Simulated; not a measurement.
# Ca4Ga4Pt4, PBE: a self-consistent calculation at fixed positions

Program: an electronic-structure code (development build), plane waves with its own PAW datasets. The cell is strained, with displaced atoms. It was generated, and needn't be a real material.

## Input

Lengths are in Å, energies in eV and positions fractional. Keys for the starting density, mixing and convergence are left out.

```yaml
crystal:
  lattice:
    - [7.193422, -0.013548, 0.095959]
    - [-0.008352, 4.519875, 0.043124]
    - [0.101449, 0.073951, 7.61483]
  atoms:
    - { symbol: Ca, position: [0.008693, 0.260483, 0.702068] }
    - { symbol: Ca, position: [0.507468, 0.725423, 0.195366] }
    - { symbol: Ca, position: [0.498754, 0.261909, 0.809393] }
    - { symbol: Ca, position: [0.983317, 0.691458, 0.311488] }
    - { symbol: Ga, position: [0.13549, 0.252703, 0.058091] }
    - { symbol: Ga, position: [0.317657, 0.71782, 0.592331] }
    - { symbol: Ga, position: [0.661714, 0.25769, 0.436289] }
    - { symbol: Ga, position: [0.834188, 0.736278, 0.928324] }
    - { symbol: Pt, position: [0.272917, 0.244175, 0.406429] }
    - { symbol: Pt, position: [0.213538, 0.729932, 0.900967] }
    - { symbol: Pt, position: [0.78585, 0.232276, 0.086153] }
    - { symbol: Pt, position: [0.720377, 0.746968, 0.605113] }
kpoints:
  mp_grid: { grid: [3, 4, 3], shift: [0.0, 0.5, 0.5] }
magnetization:
  spin_polarized: false
scf:
  occupations: { method: fermi_dirac }
  lower_state_search: "off"
hamiltonian:
  pseudopotentials: { kind: paw }
  xc: pbe
basis:
  ecutwfc: 420
```

## Result

- Free energy: -72501.8050 eV per cell, -6041.8171 eV per atom (its zero depends on the PAW datasets)
- Energy extrapolated to zero smearing: -72501.6853 eV per cell
- Valence electrons: 164
- k-points at the start of the run: 18
- Spin: not polarised

Electrons near each atom are the smooth valence density's integral over a sphere (radii in Å: Ca 1.40, Ga 1.40, Pt 1.40). The spheres may overlap, only waves up to 11 Å⁻¹ are summed, and the values aren't ionic charges.

| Atom | Electrons |
|---|---|
| Ca 1 | 8.55 |
| Ca 2 | 8.48 |
| Ca 3 | 8.51 |
| Ca 4 | 8.51 |
| Ga 5 | 12.15 |
| Ga 6 | 12.10 |
| Ga 7 | 12.02 |
| Ga 8 | 12.14 |
| Pt 9 | 16.92 |
| Pt 10 | 17.07 |
| Pt 11 | 17.06 |
| Pt 12 | 16.99 |

Long-wave Fourier components of the smooth valence density, as the integral over the cell of the density times exp(-iG·r), in electrons:

| h k l | d, Å | Re | Im |
|---|---|---|---|
| 0 0 1 | 7.612 | 1.96 | 5.15 |
| 1 0 0 | 7.191 | 4.68 | 1.29 |
| 1 0 1 | 5.298 | 22.9 | 1.60 |
| 1 0 -1 | 5.159 | 17.9 | 2.24 |
| 0 1 0 | 4.519 | -8.65 | -0.86 |
| 0 1 1 | 3.919 | -21.2 | -1.06 |
| 0 1 -1 | 3.853 | 24.0 | 1.08 |
| 1 -1 0 | 3.833 | -0.26 | 4.13 |
| 1 1 0 | 3.819 | -1.41 | 1.62 |
| 0 0 2 | 3.806 | 23.1 | 0.61 |
| 2 0 0 | 3.596 | -38.2 | -3.58 |
| 1 1 1 | 3.456 | 7.82 | 0.60 |
| 1 -1 -1 | 3.427 | -9.95 | 4.22 |
| 1 -1 1 | 3.421 | -10.3 | 4.23 |

This state isn't known to be the ground state.
